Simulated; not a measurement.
# In2Tl2Se4, PBEsol: a self-consistent calculation at fixed positions

Program: an electronic-structure code (development build), plane waves with its own PAW datasets. The cell matches entry 1527852 of the Crystallography Open Database, at 1.033 times its volume per atom.

## Input

Lengths are in Å, energies in eV and positions fractional. Keys for the starting density, mixing and convergence are left out.

```yaml
crystal:
  lattice:
    - [-4.080974, 4.080974, 3.460363]
    - [4.080974, -4.080974, 3.460363]
    - [4.080974, 4.080974, -3.460363]
  atoms:
    - { symbol: In, position: [0.75, 0.25, 0.5] }
    - { symbol: In, position: [0.25, 0.75, 0.5] }
    - { symbol: Tl, position: [0.25, 0.25, 0.0] }
    - { symbol: Tl, position: [0.75, 0.75, 0.0] }
    - { symbol: Se, position: [0.6714, 0.1714, 0.8428] }
    - { symbol: Se, position: [0.1714, 0.3286, 0.5] }
    - { symbol: Se, position: [0.3286, 0.8286, 0.1572] }
    - { symbol: Se, position: [0.8286, 0.6714, 0.5] }
kpoints:
  mp_grid: { grid: [4, 4, 3], shift: [0.0, 0.0, 0.0] }
magnetization:
  spin_polarized: false
scf:
  occupations: { method: fermi_dirac }
  lower_state_search: "off"
hamiltonian:
  pseudopotentials: { kind: paw }
  xc: pbesol
basis:
  ecutwfc: 420
```

## Result

- Free energy: -55342.8650 eV per cell, -6917.8581 eV per atom (its zero depends on the PAW datasets)
- Energy extrapolated to zero smearing: -55342.8645 eV per cell
- Valence electrons: 116
- k-points at the start of the run: 17
- Spin: not polarised

Electrons near each atom are the smooth valence density's integral over a sphere (radii in Å: In 1.40, Tl 1.40, Se 1.40). The spheres may overlap, only waves up to 11 Å⁻¹ are summed, and the values aren't ionic charges.

| Atom | Electrons |
|---|---|
| In 1 | 11.49 |
| In 2 | 11.49 |
| Tl 3 | 11.15 |
| Tl 4 | 11.15 |
| Se 5 | 14.95 |
| Se 6 | 14.95 |
| Se 7 | 14.95 |
| Se 8 | 14.95 |

Long-wave Fourier components of the smooth valence density, as its integral over the cell times exp(-iG·r), in electrons:

| h k l | d, Å | Re | Im |
|---|---|---|---|
| 0 0 1 | 5.771 | -13.2 | 0.00 |
| 1 -1 0 | 5.771 | -13.2 | 0.00 |
| 1 -1 -1 | 4.081 | 8.37 | 0.00 |
| 1 -1 1 | 4.081 | 8.37 | 0.00 |
| 1 1 -1 | 3.460 | 15.1 | 0.00 |
| 2 -1 -1 | 3.229 | -33.5 | 0.00 |
| 0 1 1 | 3.229 | 33.5 | 0.00 |
| 0 1 -2 | 3.229 | -33.5 | 0.00 |
| 1 0 1 | 3.229 | -33.5 | 0.00 |
| 1 0 -2 | 3.229 | 33.5 | 0.00 |
| 1 -2 0 | 3.229 | -33.5 | 0.00 |
| 1 -2 1 | 3.229 | 33.5 | 0.00 |
| 2 -1 0 | 3.229 | 33.5 | 0.00 |
| 0 2 -1 | 2.968 | -8.51 | 0.00 |

This state isn't known to be the ground state.
